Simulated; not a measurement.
# Fe2Sn4, r2SCAN: a self-consistent calculation at fixed positions

Program: an electronic-structure code (development build), plane waves with its own PAW datasets. The cell is a known structure type with other elements put in, at an estimated volume. It was generated, and needn't be a real material.

## Input

Lengths are in Å, energies in eV and positions fractional. Keys for the starting density, mixing and convergence are left out.

```yaml
crystal:
  lattice:
    - [5.73211, 0.0, 0.0]
    - [0.0, 6.424743, 0.0]
    - [0.0, 0.0, 3.142106]
  atoms:
    - { symbol: Fe, position: [0.0, 0.0, 0.0] }
    - { symbol: Fe, position: [0.5, 0.5, 0.5] }
    - { symbol: Sn, position: [0.1885, 0.3561, 0.0] }
    - { symbol: Sn, position: [0.8115, 0.6439, 0.0] }
    - { symbol: Sn, position: [0.6885, 0.1439, 0.5] }
    - { symbol: Sn, position: [0.3115, 0.8561, 0.5] }
kpoints:
  mp_grid: { grid: [3, 3, 6], shift: [0.5, 0.0, 0.5] }
magnetization:
  spin_polarized: false
scf:
  occupations: { method: fermi_dirac }
  lower_state_search: "off"
hamiltonian:
  pseudopotentials: { kind: paw }
  xc: r2scan
basis:
  ecutwfc: 500
```

## Result

- Free energy: -33123.1077 eV per cell, -5520.5179 eV per atom (its zero depends on the PAW datasets)
- Energy extrapolated to zero smearing: -33123.0413 eV per cell
- Valence electrons: 88
- k-points at the start of the run: 12
- Spin: not polarised

Electrons near each atom are the smooth valence density's integral over a sphere (radii in Å: Fe 1.40, Sn 1.40). The spheres may overlap, only waves up to 11 Å⁻¹ are summed, and the values aren't ionic charges.

| Atom | Electrons |
|---|---|
| Fe 1 | 16.00 |
| Fe 2 | 16.00 |
| Sn 3 | 12.41 |
| Sn 4 | 12.41 |
| Sn 5 | 12.41 |
| Sn 6 | 12.41 |

Long-wave Fourier components of the smooth valence density, as the integral over the cell of the density times exp(-iG·r), in electrons:

| h k l | d, Å | Re | Im |
|---|---|---|---|
| 1 1 0 | 4.277 | 17.4 | 0.00 |
| 1 -1 0 | 4.277 | 17.4 | 0.00 |
| 0 2 0 | 3.212 | 15.8 | 0.00 |
| 2 0 0 | 2.866 | -0.06 | 0.00 |
| 0 1 1 | 2.823 | 3.14 | 0.00 |
| 0 1 -1 | 2.823 | 3.14 | 0.00 |
| 1 2 0 | 2.802 | 27.6 | 0.00 |
| 1 -2 0 | 2.802 | -27.6 | 0.00 |
| 1 0 1 | 2.755 | 33.2 | 0.00 |
| 1 0 -1 | 2.755 | 33.2 | 0.00 |
| 2 1 0 | 2.617 | -15.8 | 0.00 |
| 2 -1 0 | 2.617 | 15.8 | 0.00 |
| 1 1 1 | 2.532 | -20.1 | 0.00 |
| 1 1 -1 | 2.532 | -20.1 | 0.00 |

This state isn't known to be the ground state. Spin polarisation was switched off, and a magnetic state may lie much lower.
